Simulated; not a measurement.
# Cd2Se4O10, PBE: a self-consistent calculation at fixed positions

Program: an electronic-structure code (development build), plane waves with its own PAW datasets. The cell is a slab in vacuum. It was generated, and needn't be a real material.

## Input

Lengths are in Å, energies in eV and positions fractional. Keys for the starting density, mixing and convergence are left out.

```yaml
crystal:
  lattice:
    - [6.99237, 0.0, 0.0]
    - [-1.964018, 6.275011, 0.0]
    - [0.0, 0.0, 20.95717734]
  atoms:
    - { symbol: Cd, position: [0.685297, 0.501584, 0.43853867] }
    - { symbol: Cd, position: [0.698355, 0.864111, 0.56095456] }
    - { symbol: Se, position: [0.626067, 0.325853, 0.59292533] }
    - { symbol: Se, position: [0.235976, 0.940934, 0.52947244] }
    - { symbol: Se, position: [0.76094, 0.035548, 0.40707467] }
    - { symbol: Se, position: [0.148119, 0.422837, 0.46948458] }
    - { symbol: O, position: [0.773691, 0.208833, 0.56705085] }
    - { symbol: O, position: [0.354299, 0.794237, 0.55434622] }
    - { symbol: O, position: [0.612002, 0.165542, 0.43171962] }
    - { symbol: O, position: [0.027721, 0.576924, 0.44527616] }
    - { symbol: O, position: [0.670903, 0.529024, 0.54417694] }
    - { symbol: O, position: [0.042179, 0.895647, 0.57525425] }
    - { symbol: O, position: [0.720955, 0.84783, 0.45550511] }
    - { symbol: O, position: [0.340866, 0.469035, 0.42202387] }
    - { symbol: O, position: [0.37519, 0.19081, 0.56075669] }
    - { symbol: O, position: [0.012741, 0.179795, 0.43801378] }
kpoints:
  mp_grid: { grid: [3, 3, 1], shift: [0.5, 0.5, 0.0] }
magnetization:
  spin_polarized: false
scf:
  occupations: { method: fermi_dirac }
hamiltonian:
  pseudopotentials: { kind: paw }
  xc: pbe
basis:
  ecutwfc: 420
```

## Result

- Free energy: -44045.0630 eV per cell, -2752.8164 eV per atom (its zero depends on the PAW datasets)
- Energy extrapolated to zero smearing: -44045.0630 eV per cell
- Valence electrons: 164
- k-points at the start of the run: 5
- Spin: not polarised

Electrons near each atom are the smooth valence density's integral over a sphere (radii in Å: Cd 1.40, Se 1.40, O 0.95). The spheres may overlap, only waves up to 11 Å⁻¹ are summed, and the values aren't ionic charges.

| Atom | Electrons |
|---|---|
| Cd 1 | 18.67 |
| Cd 2 | 18.66 |
| Se 3 | 17.24 |
| Se 4 | 17.63 |
| Se 5 | 17.30 |
| Se 6 | 17.45 |
| O 7 | 5.92 |
| O 8 | 5.95 |
| O 9 | 5.84 |
| O 10 | 5.88 |
| O 11 | 5.86 |
| O 12 | 5.82 |
| O 13 | 5.96 |
| O 14 | 5.79 |
| O 15 | 5.79 |
| O 16 | 5.82 |

Long-wave Fourier components of the smooth valence density, as its integral over the cell times exp(-iG·r), in electrons:

| h k l | d, Å | Re | Im |
|---|---|---|---|
| 0 0 1 | 20.957 | -149 | -0.37 |
| 0 0 2 | 10.479 | 110 | 0.56 |
| 0 0 3 | 6.986 | -57.1 | -0.48 |
| 1 0 0 | 6.673 | -13.0 | 35.5 |
| 1 0 1 | 6.359 | 13.5 | -37.3 |
| 1 0 -1 | 6.359 | 7.92 | -21.7 |
| 0 1 0 | 6.275 | 3.77 | -8.19 |
| 0 1 1 | 6.011 | -6.48 | 14.1 |
| 0 1 -1 | 6.011 | 1.01 | -2.64 |
| 1 0 2 | 5.629 | -9.64 | 27.2 |
| 1 0 -2 | 5.629 | 0.20 | -0.23 |
| 1 -1 0 | 5.457 | 2.23 | -0.36 |
| 0 1 2 | 5.383 | 7.86 | -16.7 |
| 0 1 -2 | 5.383 | -7.64 | 17.8 |

This state isn't known to be the ground state.
